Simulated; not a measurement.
# Br2O2Sc2Cl, r2SCAN: a self-consistent calculation at fixed positions

Program: an electronic-structure code (development build), plane waves with its own PAW datasets. The cell is a crystal's, with a point defect. It was generated, and needn't be a real material.

## Input

Lengths are in Å, energies in eV and positions fractional. Keys for the starting density, mixing and convergence are left out.

```yaml
crystal:
  lattice:
    - [3.942005, -0.043788, -0.076956]
    - [-0.048768, 4.295182, -0.046654]
    - [-0.18857, -0.102646, 9.197182]
  atoms:
    - { symbol: Br, position: [0.261136, 0.25093, 0.163081] }
    - { symbol: Br, position: [0.789422, 0.747188, 0.825257] }
    - { symbol: O, position: [0.743574, 0.758021, 0.458691] }
    - { symbol: O, position: [0.23587, 0.259215, 0.533843] }
    - { symbol: Sc, position: [0.750973, 0.259964, 0.389438] }
    - { symbol: Sc, position: [0.252957, 0.76832, 0.606759] }
    - { symbol: Cl, position: [0.68998, 0.831769, 0.11069] }
kpoints:
  mp_grid: { grid: [5, 4, 2], shift: [0.5, 0.5, 0.5] }
magnetization:
  spin_polarized: false
scf:
  occupations: { method: fermi_dirac }
  lower_state_search: "off"
hamiltonian:
  pseudopotentials: { kind: paw }
  xc: r2scan
basis:
  ecutwfc: 500
```

## Result

- Free energy: -12096.9904 eV per cell, -1728.1415 eV per atom (its zero depends on the PAW datasets)
- Energy extrapolated to zero smearing: -12096.9534 eV per cell
- Valence electrons: 55
- k-points at the start of the run: 20
- Spin: not polarised

Electrons near each atom are the smooth valence density's integral over a sphere (radii in Å: Br 1.40, O 0.95, Sc 1.40, Cl 1.28). The spheres may overlap, only waves up to 11 Å⁻¹ are summed, and the values aren't ionic charges.

| Atom | Electrons |
|---|---|
| Br 1 | 6.04 |
| Br 2 | 6.10 |
| O 3 | 5.63 |
| O 4 | 5.63 |
| Sc 5 | 9.27 |
| Sc 6 | 9.26 |
| Cl 7 | 6.15 |

Long-wave Fourier components of the smooth valence density, as its integral over the cell times exp(-iG·r), in electrons:

| h k l | d, Å | Re | Im |
|---|---|---|---|
| 0 0 1 | 9.190 | -15.8 | -4.38 |
| 0 0 2 | 4.595 | 8.81 | -4.92 |
| 0 1 0 | 4.293 | 2.68 | 4.40 |
| 1 0 0 | 3.939 | -0.79 | 4.40 |
| 0 1 -1 | 3.924 | 13.0 | 3.63 |
| 0 1 1 | 3.857 | -9.98 | 1.96 |
| 1 0 -1 | 3.674 | -8.44 | 0.79 |
| 1 0 1 | 3.568 | 6.15 | 5.06 |
| 0 1 -2 | 3.173 | -5.90 | 2.90 |
| 0 1 2 | 3.102 | 6.71 | -2.42 |
| 0 0 3 | 3.063 | -8.91 | -4.00 |
| 1 0 -2 | 3.052 | 17.6 | -2.23 |
| 1 -1 0 | 2.937 | 4.40 | 1.91 |
| 1 0 2 | 2.933 | -17.7 | 1.47 |

This state isn't known to be the ground state.
